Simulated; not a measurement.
# Na2N2O6, PBE: a self-consistent calculation at fixed positions

Program: an electronic-structure code (development build), plane waves with its own PAW datasets. The cell is strained, with displaced atoms. It was generated, and needn't be a real material.

## Input

Lengths are in Å, energies in eV and positions fractional. Keys for the starting density, mixing and convergence are left out.

```yaml
crystal:
  lattice:
    - [2.489915, 4.24539, 0.060032]
    - [-2.452132, 4.223576, 0.015454]
    - [-2.41459, 1.4496, 5.503775]
  atoms:
    - { symbol: Na, position: [0.001636, 0.971374, 0.991627] }
    - { symbol: Na, position: [0.499472, 0.99176, 0.50907] }
    - { symbol: "N", position: [0.237983, 0.497492, 0.748745] }
    - { symbol: "N", position: [0.750404, 0.480682, 0.260674] }
    - { symbol: O, position: [0.52427, 0.259034, 0.747099] }
    - { symbol: O, position: [0.268029, 0.723878, 0.75498] }
    - { symbol: O, position: [0.016401, 0.497356, 0.753518] }
    - { symbol: O, position: [0.536557, 0.697675, 0.278313] }
    - { symbol: O, position: [0.749891, 0.255032, 0.270383] }
    - { symbol: O, position: [0.035668, 0.451804, 0.260328] }
kpoints:
  mp_grid: { grid: [4, 5, 3], shift: [0.5, 0.5, 0.0] }
magnetization:
  spin_polarized: false
scf:
  occupations: { method: fermi_dirac }
  lower_state_search: "off"
hamiltonian:
  pseudopotentials: { kind: paw }
  xc: pbe
basis:
  ecutwfc: 420
```

## Result

- Free energy: -7135.9779 eV per cell, -713.5978 eV per atom (its zero depends on the PAW datasets)
- Energy extrapolated to zero smearing: -7135.9779 eV per cell
- Valence electrons: 64
- k-points at the start of the run: 30
- Spin: not polarised

Electrons near each atom are the smooth valence density's integral over a sphere (radii in Å: Na 1.40, N 1.02, O 0.95). The spheres may overlap, only waves up to 11 Å⁻¹ are summed, and the values aren't ionic charges.

| Atom | Electrons |
|---|---|
| Na 1 | 8.41 |
| Na 2 | 8.49 |
| N 3 | 7.48 |
| N 4 | 7.90 |
| O 5 | 5.92 |
| O 6 | 6.17 |
| O 7 | 6.40 |
| O 8 | 6.38 |
| O 9 | 6.48 |
| O 10 | 5.89 |

Long-wave Fourier components of the smooth valence density, as its integral over the cell times exp(-iG·r), in electrons:

| h k l | d, Å | Re | Im |
|---|---|---|---|
| 0 0 1 | 5.512 | -2.18 | 0.98 |
| 1 0 0 | 4.172 | -0.31 | 0.18 |
| 0 1 1 | 4.111 | -1.49 | 2.42 |
| 1 1 0 | 4.084 | 1.58 | 0.97 |
| 1 1 1 | 3.796 | -3.84 | 2.69 |
| 0 1 0 | 3.791 | -5.01 | -0.73 |
| 1 0 -1 | 3.766 | -1.17 | -0.61 |
| 1 0 1 | 3.012 | 28.4 | -1.49 |
| 0 1 2 | 2.954 | 29.0 | 1.98 |
| 1 1 -1 | 2.932 | 28.0 | 2.47 |
| 0 0 2 | 2.756 | -17.6 | 3.67 |
| 1 1 2 | 2.629 | 0.48 | 2.56 |
| 0 1 -1 | 2.619 | 2.19 | -0.06 |
| 1 0 -2 | 2.587 | 1.33 | -0.96 |

This state isn't known to be the ground state.
